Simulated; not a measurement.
# ZnCa2N2, a composed functional: a self-consistent calculation at fixed positions

Program: an electronic-structure code (development build), plane waves with its own PAW datasets. The cell is strained, with displaced atoms. It was generated, and needn't be a real material.

## Input

Lengths are in Å, energies in eV and positions fractional. Keys for the starting density, mixing and convergence are left out.

```yaml
crystal:
  lattice:
    - [0.03156, 3.589942, -0.100554]
    - [3.620645, 0.03156, 0.009381]
    - [1.809535, 1.988349, -6.49636]
  atoms:
    - { symbol: Zn, position: [0.998085, 0.998425, 0.005833] }
    - { symbol: Ca, position: [0.331833, 0.330319, 0.326741] }
    - { symbol: Ca, position: [0.652867, 0.670255, 0.667464] }
    - { symbol: "N", position: [0.161642, 0.148578, 0.705691] }
    - { symbol: "N", position: [0.853262, 0.841914, 0.293312] }
kpoints:
  mp_grid: { grid: [3, 3, 2], shift: [0, 0, 0] }
magnetization:
  spin_polarized: false
scf:
  occupations: { method: fermi_dirac, width: 0.0113 }
hamiltonian:
  pseudopotentials: { kind: paw }
  xc:
    exchange: pbe
    correlation: pbe
    exx: { coeff: 0.273, omega: 0.266 }
basis:
  ecutwfc: 420
```

## Result

The hybrid ran on the mesh above. Its free energy and density were then corrected to a 5×5×3 mesh, by adding the change that a PBE run showed between the two meshes.

- Free energy: -7725.1292 eV per cell, -1545.0258 eV per atom (its zero depends on the PAW datasets)
- Valence electrons: 42
- k-points at the start of the run: 10
- Spin: not polarised

Electrons near each atom are the smooth valence density's integral over a sphere (radii in Å: Zn 1.40, Ca 1.40, N 1.02). The spheres may overlap, only waves up to 11 Å⁻¹ are summed, and the values aren't ionic charges.

| Atom | Electrons |
|---|---|
| Zn 1 | 11.74 |
| Ca 2 | 8.53 |
| Ca 3 | 8.54 |
| N 4 | 4.76 |
| N 5 | 4.81 |

Long-wave Fourier components of the smooth valence density, as the integral over the cell of the density times exp(-iG·r), in electrons:

| h k l | d, Å | Re | Im |
|---|---|---|---|
| 0 0 1 | 6.443 | 0.03 | -0.54 |
| 1 0 1 | 3.505 | 8.09 | -0.86 |
| 0 1 0 | 3.491 | 7.57 | 0.24 |
| 0 1 1 | 3.480 | 7.38 | -0.19 |
| 1 0 0 | 3.406 | 6.83 | -0.41 |
| 0 0 2 | 3.222 | -4.44 | -0.92 |
| 1 0 2 | 2.831 | 12.7 | 0.65 |
| 0 1 -1 | 2.776 | 12.4 | 0.00 |
| 0 1 2 | 2.760 | 12.6 | -0.36 |
| 1 0 -1 | 2.680 | 12.2 | 0.99 |
| 1 1 1 | 2.570 | 23.3 | 0.42 |
| 1 -1 0 | 2.525 | 22.9 | 0.04 |
| 1 1 2 | 2.417 | 1.93 | -0.74 |
| 1 -1 1 | 2.386 | 1.04 | -0.48 |

This state isn't known to be the ground state.
